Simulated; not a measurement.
# Ni5SmAg2La2Sb4, PBE +U: a self-consistent calculation at fixed positions

Program: an electronic-structure code (development build), plane waves with its own PAW datasets. The cell is a stack of two films. It was generated, and needn't be a real material.

## Input

Lengths are in Å, energies in eV and positions fractional. Keys for the starting density, mixing and convergence are left out.

```yaml
crystal:
  lattice:
    - [4.773733, 0.02338, 0.066715]
    - [0.020988, 4.229399, -0.018608]
    - [0.222442, -0.069118, 15.661362]
  atoms:
    - { symbol: Ni, position: [0.064464, 0.251151, 0.020394], spin: 2.0 }
    - { symbol: Ni, position: [0.080044, 0.259919, 0.206749], spin: 2.0 }
    - { symbol: Sm, position: [0.566591, 0.221582, 0.117322], spin: -5.0 }
    - { symbol: Ni, position: [0.820031, 0.760846, 0.268858], spin: 2.0 }
    - { symbol: Ni, position: [0.027895, 0.764592, 0.119657], spin: 2.0 }
    - { symbol: Ni, position: [0.340782, 0.75315, 0.249441], spin: 2.0 }
    - { symbol: Ag, position: [0.013612, 0.185595, 0.70052] }
    - { symbol: Ag, position: [0.517128, 0.676379, 0.704908] }
    - { symbol: La, position: [0.497128, 0.201888, 0.554] }
    - { symbol: La, position: [0.027865, 0.734585, 0.871535] }
    - { symbol: Sb, position: [0.531883, 0.255167, 0.928251] }
    - { symbol: Sb, position: [0.023243, 0.712268, 0.485696] }
    - { symbol: Sb, position: [0.015038, 0.232808, 0.36885] }
    - { symbol: Sb, position: [0.534618, 0.73661, 0.363442] }
kpoints:
  mp_grid: { grid: [4, 4, 2], shift: [0.0, 0.5, 0.0] }
magnetization:
  spin_polarized: true
scf:
  occupations: { method: cold, width: 0.0412 }
hamiltonian:
  pseudopotentials: { kind: paw }
  xc: pbe
  hubbard:
    sites:
      - { species: Ni, l: d, u_eff: 4.98 }
      - { species: Sm, l: f, u_eff: 4.88 }
    projectors: all-electron-ortho-atomic
basis:
  ecutwfc: 420
```

## Result

- Free energy: -91049.3099 eV per cell, -6503.5221 eV per atom (its zero depends on the PAW datasets)
- Energy extrapolated to zero smearing: -91049.3098 eV per cell
- Valence electrons: 226
- k-points at the start of the run: 16
- Spin: collinear

Electrons near each atom are the smooth valence density's integral over a sphere (radii in Å: Ni 1.38, Sm 1.40, Ag 1.40, La 1.40, Sb 1.40). The spheres may overlap, only waves up to 11 Å⁻¹ are summed, and the values aren't ionic charges. The spin moments are the program's own, from other spheres that don't overlap.

| Atom | Electrons | Spin moment, μB |
|---|---|---|
| Ni 1 | 17.47 | 0.89 |
| Ni 2 | 17.84 | 0.10 |
| Sm 3 | 13.91 | -5.70 |
| Ni 4 | 18.48 | 0.01 |
| Ni 5 | 17.49 | 0.95 |
| Ni 6 | 18.33 | 0.02 |
| Ag 7 | 17.95 | 0.00 |
| Ag 8 | 17.96 | 0.00 |
| La 9 | 8.20 | 0.00 |
| La 10 | 8.16 | -0.06 |
| Sb 11 | 13.23 | 0.00 |
| Sb 12 | 13.25 | 0.00 |
| Sb 13 | 13.22 | 0.00 |
| Sb 14 | 13.99 | 0.00 |

Long-wave Fourier components of the smooth valence density, as its integral over the cell times exp(-iG·r), in electrons:

| h k l | d, Å | Re | Im |
|---|---|---|---|
| 0 0 1 | 15.656 | 10.4 | -47.4 |
| 0 0 2 | 7.828 | -33.4 | -17.0 |
| 0 0 3 | 5.219 | 17.6 | -0.61 |
| 1 0 0 | 4.772 | 31.6 | -9.75 |
| 1 0 1 | 4.601 | 3.53 | -26.5 |
| 1 0 -1 | 4.529 | 14.3 | 13.9 |
| 0 1 0 | 4.229 | 1.46 | 3.82 |
| 1 0 2 | 4.127 | -4.37 | -11.9 |
| 0 1 -1 | 4.092 | -18.7 | -25.0 |
| 0 1 1 | 4.074 | 22.8 | -31.8 |
| 1 0 -2 | 4.024 | 12.9 | 10.7 |
| 0 0 4 | 3.914 | 16.8 | 26.1 |
| 0 1 -2 | 3.735 | 12.7 | -28.4 |
| 0 1 2 | 3.707 | -14.2 | -36.8 |

This state isn't known to be the ground state. An open f shell has many self-consistent states, and a run often ends in a higher one.
